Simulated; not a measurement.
# RbCa2Cu3O10, PBEsol: a self-consistent calculation at fixed positions

Program: an electronic-structure code (development build), plane waves with its own PAW datasets. The cell is a known structure type with other elements put in, at an estimated volume. It was generated, and needn't be a real material.

## Input

Lengths are in Å, energies in eV and positions fractional. Keys for the starting density, mixing and convergence are left out.

```yaml
crystal:
  lattice:
    - [3.83160337, 0.0, 0.0]
    - [0.0, 3.83160337, 0.0]
    - [0.0, 0.0, 14.80628489]
  atoms:
    - { symbol: Rb, position: [0.5, 0.5, 0.5] }
    - { symbol: Ca, position: [0.5, 0.5, 0.14706] }
    - { symbol: Ca, position: [0.5, 0.5, 0.85294] }
    - { symbol: Cu, position: [0.0, 0.0, 0.0], spin: 1.0 }
    - { symbol: Cu, position: [0.0, 0.0, 0.28537], spin: -1.0 }
    - { symbol: Cu, position: [0.0, 0.0, 0.71463], spin: -1.0 }
    - { symbol: O, position: [0.0, 0.5, 0.0] }
    - { symbol: O, position: [0.5, 0.0, 0.0] }
    - { symbol: O, position: [0.0, 0.0, 0.1258] }
    - { symbol: O, position: [0.0, 0.0, 0.8742] }
    - { symbol: O, position: [0.0, 0.5, 0.2599] }
    - { symbol: O, position: [0.5, 0.0, 0.2599] }
    - { symbol: O, position: [0.0, 0.5, 0.7401] }
    - { symbol: O, position: [0.5, 0.0, 0.7401] }
    - { symbol: O, position: [0.0, 0.0, 0.396] }
    - { symbol: O, position: [0.0, 0.0, 0.604] }
kpoints:
  mp_grid: { grid: [5, 5, 2], shift: [0.0, 0.0, 0.5] }
magnetization:
  spin_polarized: true
scf:
  occupations: { method: fermi_dirac }
hamiltonian:
  pseudopotentials: { kind: paw }
  xc: pbesol
basis:
  ecutwfc: 420
```

## Result

- Free energy: -32165.8798 eV per cell, -2010.3675 eV per atom (its zero depends on the PAW datasets)
- Energy extrapolated to zero smearing: -32165.6585 eV per cell
- Valence electrons: 146
- k-points at the start of the run: 6
- Spin: collinear
- Total spin moment of the cell: about -2.7 μB

Electrons near each atom are the smooth valence density's integral over a sphere (radii in Å: Rb 1.40, Ca 1.40, Cu 1.40, O 0.95). The spheres may overlap, only waves up to 11 Å⁻¹ are summed, and the values aren't ionic charges. The spin moments are the program's own, from other spheres that don't overlap.

| Atom | Electrons | Spin moment, μB |
|---|---|---|
| Rb 1 | 7.44 | 0.00 |
| Ca 2 | 8.34 | 0.00 |
| Ca 3 | 8.34 | 0.00 |
| Cu 4 | 19.90 | 0.01 |
| Cu 5 | 19.88 | -0.13 |
| Cu 6 | 19.88 | -0.13 |
| O 7 | 5.50 | -0.19 |
| O 8 | 5.50 | -0.19 |
| O 9 | 5.48 | -0.14 |
| O 10 | 5.48 | -0.14 |
| O 11 | 5.48 | -0.14 |
| O 12 | 5.48 | -0.14 |
| O 13 | 5.48 | -0.14 |
| O 14 | 5.48 | -0.14 |
| O 15 | 5.54 | -0.41 |
| O 16 | 5.54 | -0.41 |

Long-wave Fourier components of the smooth valence density, as its integral over the cell times exp(-iG·r), in electrons:

| h k l | d, Å | Re | Im |
|---|---|---|---|
| 0 0 1 | 14.806 | 22.8 | 0.00 |
| 0 0 2 | 7.403 | -20.0 | 0.00 |
| 0 0 3 | 4.935 | 28.1 | 0.00 |
| 0 1 0 | 3.832 | 48.2 | 0.00 |
| 1 0 0 | 3.832 | 48.2 | 0.00 |
| 0 1 1 | 3.709 | 5.14 | 0.00 |
| 0 1 -1 | 3.709 | 5.14 | 0.00 |
| 1 0 1 | 3.709 | 5.14 | 0.00 |
| 1 0 -1 | 3.709 | 5.14 | 0.00 |
| 0 0 4 | 3.702 | 39.6 | 0.00 |
| 0 1 2 | 3.403 | -11.0 | 0.00 |
| 0 1 -2 | 3.403 | -11.0 | 0.00 |
| 1 0 2 | 3.403 | -11.0 | 0.00 |
| 1 0 -2 | 3.403 | -11.0 | 0.00 |

This state isn't known to be the ground state.
